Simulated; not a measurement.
# AgTi, PBEsol: a self-consistent calculation at fixed positions

Program: an electronic-structure code (development build), plane waves with its own PAW datasets. The cell matches entry 1509561 of the Crystallography Open Database, at 0.973 times its volume per atom.

## Input

Lengths are in Å, energies in eV and positions fractional. Keys for the starting density, mixing and convergence are left out.

```yaml
crystal:
  lattice:
    - [2.87599, 0.0, 0.0]
    - [0.0, 2.87599, 0.0]
    - [0.0, 0.0, 4.040459]
  atoms:
    - { symbol: Ag, position: [0.0, 0.0, 0.0] }
    - { symbol: Ti, position: [0.5, 0.5, 0.5] }
kpoints:
  mp_grid: { grid: [6, 6, 5], shift: [0.5, 0.5, 0.5] }
magnetization:
  spin_polarized: false
scf:
  occupations: { method: fermi_dirac }
  lower_state_search: "off"
hamiltonian:
  pseudopotentials: { kind: paw }
  xc: pbesol
basis:
  ecutwfc: 420
```

## Result

- Free energy: -9996.0216 eV per cell, -4998.0108 eV per atom (its zero depends on the PAW datasets)
- Energy extrapolated to zero smearing: -9995.9594 eV per cell
- Valence electrons: 31
- k-points at the start of the run: 18
- Spin: not polarised

Electrons near each atom are the smooth valence density's integral over a sphere (radii in Å: Ag 1.40, Ti 1.40). The spheres may overlap, only waves up to 11 Å⁻¹ are summed, and the values aren't ionic charges.

| Atom | Electrons |
|---|---|
| Ag 1 | 18.30 |
| Ti 2 | 10.86 |

Long-wave Fourier components of the smooth valence density, as the integral over the cell of the density times exp(-iG·r), in electrons:

| h k l | d, Å | Re | Im |
|---|---|---|---|
| 0 0 1 | 4.040 | 6.07 | 0.00 |
| 0 1 0 | 2.876 | 5.23 | 0.00 |
| 1 0 0 | 2.876 | 5.23 | 0.00 |
| 0 1 1 | 2.343 | 15.8 | 0.00 |
| 0 1 -1 | 2.343 | 15.8 | 0.00 |
| 1 0 1 | 2.343 | 15.8 | 0.00 |
| 1 0 -1 | 2.343 | 15.8 | 0.00 |
| 1 1 0 | 2.034 | 13.4 | 0.00 |
| 1 -1 0 | 2.034 | 13.4 | 0.00 |
| 0 0 2 | 2.020 | 13.4 | 0.00 |
| 1 1 1 | 1.817 | 2.93 | 0.00 |
| 1 1 -1 | 1.817 | 2.93 | 0.00 |
| 1 -1 1 | 1.817 | 2.93 | 0.00 |
| 1 -1 -1 | 1.817 | 2.93 | 0.00 |

This state isn't known to be the ground state.
